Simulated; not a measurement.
# O4I2Bi2Ba2, r2SCAN: a self-consistent calculation at fixed positions

Program: an electronic-structure code (development build), plane waves with its own PAW datasets. The cell is a known structure type with other elements put in, at an estimated volume, with no exact symmetry. It was generated, and needn't be a real material.

## Input

Lengths are in Å, energies in eV and positions fractional. Keys for the starting density, mixing and convergence are left out.

```yaml
crystal:
  lattice:
    - [6.1230914, 0.02824304, -0.04694388]
    - [3.02881115, -6.96398042, -0.01744221]
    - [0.04517453, 0.00500627, -5.87417678]
  atoms:
    - { symbol: O, position: [0.257896, 0.999854, 0.003757] }
    - { symbol: O, position: [0.752092, 0.00498, 0.500232] }
    - { symbol: O, position: [0.741401, 0.004476, 0.996535] }
    - { symbol: O, position: [0.250064, 0.999006, 0.498521] }
    - { symbol: I, position: [0.754762, 0.503916, 0.751531] }
    - { symbol: I, position: [0.257518, 0.490261, 0.257076] }
    - { symbol: Bi, position: [0.081781, 0.859952, 0.7548] }
    - { symbol: Bi, position: [0.936796, 0.135414, 0.24048] }
    - { symbol: Ba, position: [0.380585, 0.208372, 0.742068] }
    - { symbol: Ba, position: [0.598209, 0.797663, 0.253834] }
kpoints:
  mp_grid: { grid: [3, 3, 3], shift: [0.0, 0.5, 0.5] }
magnetization:
  spin_polarized: false
scf:
  occupations: { method: fermi_dirac }
  lower_state_search: "off"
hamiltonian:
  pseudopotentials: { kind: paw }
  xc: r2scan
basis:
  ecutwfc: 500
```

## Result

- Free energy: -54090.1046 eV per cell, -5409.0105 eV per atom (its zero depends on the PAW datasets)
- Energy extrapolated to zero smearing: -54090.1046 eV per cell
- Valence electrons: 108
- k-points at the start of the run: 14
- Spin: not polarised

Electrons near each atom are the smooth valence density's integral over a sphere (radii in Å: O 0.95, I 1.40, Bi 1.40, Ba 1.40). The spheres may overlap, only waves up to 11 Å⁻¹ are summed, and the values aren't ionic charges.

| Atom | Electrons |
|---|---|
| O 1 | 5.66 |
| O 2 | 5.61 |
| O 3 | 5.61 |
| O 4 | 5.66 |
| I 5 | 15.15 |
| I 6 | 15.15 |
| Bi 7 | 12.57 |
| Bi 8 | 12.60 |
| Ba 9 | 7.42 |
| Ba 10 | 7.42 |

Long-wave Fourier components of the smooth valence density, as the integral over the cell of the density times exp(-iG·r), in electrons:

| h k l | d, Å | Re | Im |
|---|---|---|---|
| 0 1 0 | 6.978 | 13.7 | -0.72 |
| 0 0 1 | 5.874 | 0.03 | -0.04 |
| 1 0 0 | 5.626 | 9.73 | -1.89 |
| 1 1 0 | 5.588 | 9.18 | -1.44 |
| 0 1 -1 | 4.497 | 7.05 | 0.47 |
| 0 1 1 | 4.490 | -5.16 | -0.58 |
| 1 0 1 | 4.093 | -9.37 | 1.80 |
| 1 1 1 | 4.076 | 11.3 | -1.33 |
| 1 0 -1 | 4.033 | 10.4 | -0.04 |
| 1 1 -1 | 4.022 | -10.2 | -0.45 |
| 1 -1 0 | 3.721 | 8.73 | -0.05 |
| 1 2 0 | 3.688 | 10.4 | -0.07 |
| 0 2 0 | 3.489 | 32.1 | 0.51 |
| 1 -1 1 | 3.158 | 43.3 | -2.05 |

This state isn't known to be the ground state.
